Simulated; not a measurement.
# Al2Si2Na2, r2SCAN: a self-consistent calculation at fixed positions

Program: an electronic-structure code (development build), plane waves with its own PAW datasets. The cell is disordered. It was generated, and needn't be a real material.

## Input

Lengths are in Å, energies in eV and positions fractional. Keys for the starting density, mixing and convergence are left out.

```yaml
crystal:
  lattice:
    - [5.496001, -1.247985, 0.76747]
    - [-0.348484, 4.979571, -0.406364]
    - [-0.111832, -0.28183, 5.039879]
  atoms:
    - { symbol: Al, position: [0.062232, 0.868366, 0.656488] }
    - { symbol: Al, position: [0.115485, 0.253705, 0.145597] }
    - { symbol: Si, position: [0.730811, 0.436092, 0.145218] }
    - { symbol: Si, position: [0.869112, 0.329809, 0.652917] }
    - { symbol: Na, position: [0.400214, 0.436161, 0.633326] }
    - { symbol: Na, position: [0.466198, 0.856099, 0.181212] }
kpoints:
  mp_grid: { grid: [4, 4, 4], shift: [0.5, 0.0, 0.5] }
magnetization:
  spin_polarized: false
scf:
  occupations: { method: fermi_dirac }
  lower_state_search: "off"
hamiltonian:
  pseudopotentials: { kind: paw }
  xc: r2scan
basis:
  ecutwfc: 500
```

## Result

- Free energy: -5333.7486 eV per cell, -888.9581 eV per atom (its zero depends on the PAW datasets)
- Energy extrapolated to zero smearing: -5333.7122 eV per cell
- Valence electrons: 32
- k-points at the start of the run: 32
- Spin: not polarised

Electrons near each atom are the smooth valence density's integral over a sphere (radii in Å: Al 1.40, Si 1.40, Na 1.40). The spheres may overlap, only waves up to 11 Å⁻¹ are summed, and the values aren't ionic charges.

| Atom | Electrons |
|---|---|
| Al 1 | 1.82 |
| Al 2 | 1.84 |
| Si 3 | 3.05 |
| Si 4 | 3.12 |
| Na 5 | 8.39 |
| Na 6 | 8.32 |

Long-wave Fourier components of the smooth valence density, as the integral over the cell of the density times exp(-iG·r), in electrons:

| h k l | d, Å | Re | Im |
|---|---|---|---|
| 1 0 0 | 5.410 | -9.65 | -3.54 |
| 0 0 1 | 4.982 | -1.78 | -1.18 |
| 0 1 0 | 4.758 | -4.68 | -0.48 |
| 1 -1 0 | 4.216 | 0.17 | 4.60 |
| 1 0 1 | 3.842 | 2.03 | 5.89 |
| 0 1 -1 | 3.633 | -1.20 | 11.5 |
| 1 -1 1 | 3.511 | -3.46 | 9.37 |
| 1 0 -1 | 3.510 | -1.70 | -0.90 |
| 0 1 1 | 3.276 | 12.0 | -3.96 |
| 1 1 0 | 3.156 | 1.55 | -2.62 |
| 1 -1 -1 | 2.989 | -8.35 | -8.26 |
| 2 0 0 | 2.705 | 7.18 | 8.65 |
| 2 -1 0 | 2.705 | 1.63 | -8.33 |
| 1 1 -1 | 2.685 | 5.85 | -11.3 |

This state isn't known to be the ground state.
